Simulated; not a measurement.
# SBeO4, r2SCAN: a self-consistent calculation at fixed positions

Program: an electronic-structure code (development build), plane waves with its own PAW datasets. The cell is a slab in vacuum. It was generated, and needn't be a real material.

## Input

Lengths are in Å, energies in eV and positions fractional. Keys for the starting density, mixing and convergence are left out.

```yaml
crystal:
  lattice:
    - [4.712388, 0.0, 0.0]
    - [2.093712, 3.910787, 0.0]
    - [0.0, 0.0, 19.32953302]
  atoms:
    - { symbol: S, position: [0.066737, 0.022701, 0.43974161] }
    - { symbol: Be, position: [0.425178, 0.3383, 0.48666166] }
    - { symbol: O, position: [0.427668, 0.17445, 0.56025839] }
    - { symbol: O, position: [0.349568, 0.135047, 0.44020287] }
    - { symbol: O, position: [0.760404, 0.312607, 0.45753436] }
    - { symbol: O, position: [0.168163, 0.726614, 0.49117352] }
kpoints:
  mp_grid: { grid: [4, 5, 1], shift: [0.0, 0.0, 0.0] }
magnetization:
  spin_polarized: false
scf:
  occupations: { method: gaussian, width: 0.1463 }
  lower_state_search: "off"
hamiltonian:
  pseudopotentials: { kind: paw }
  xc: r2scan
efield:
  axis: 3
  dipole_correction: true
basis:
  ecutwfc: 500
```

## Result

- Free energy: -3267.8768 eV per cell, -544.6461 eV per atom (its zero depends on the PAW datasets)
- Energy extrapolated to zero smearing: -3267.8496 eV per cell
- Valence electrons: 32
- k-points at the start of the run: 11
- Spin: not polarised

Electrons near each atom are the smooth valence density's integral over a sphere (radii in Å: S 1.32, Be 1.31, O 0.95). The spheres may overlap, only waves up to 11 Å⁻¹ are summed, and the values aren't ionic charges.

| Atom | Electrons |
|---|---|
| S 1 | 8.03 |
| Be 2 | 5.63 |
| O 3 | 5.33 |
| O 4 | 5.88 |
| O 5 | 6.02 |
| O 6 | 5.90 |

Long-wave Fourier components of the smooth valence density, as its integral over the cell times exp(-iG·r), in electrons:

| h k l | d, Å | Re | Im |
|---|---|---|---|
| 0 0 1 | 19.329 | -30.1 | -4.12 |
| 0 0 2 | 9.665 | 24.9 | 7.49 |
| 0 0 3 | 6.443 | -17.5 | -9.57 |
| 0 0 4 | 4.832 | 9.61 | 10.2 |
| 1 0 0 | 4.154 | -2.35 | -7.61 |
| 1 0 1 | 4.062 | 1.90 | 5.25 |
| 1 0 -1 | 4.062 | 2.24 | 9.03 |
| 1 1 0 | 3.916 | 2.24 | 2.48 |
| 0 1 0 | 3.911 | 5.83 | -9.01 |
| 0 0 5 | 3.866 | -2.48 | -9.73 |
| 1 1 1 | 3.838 | -4.69 | -4.58 |
| 1 1 -1 | 3.838 | -0.23 | -0.39 |
| 0 1 1 | 3.833 | -6.10 | 7.17 |
| 0 1 -1 | 3.833 | -4.25 | 9.14 |

This state isn't known to be the ground state.
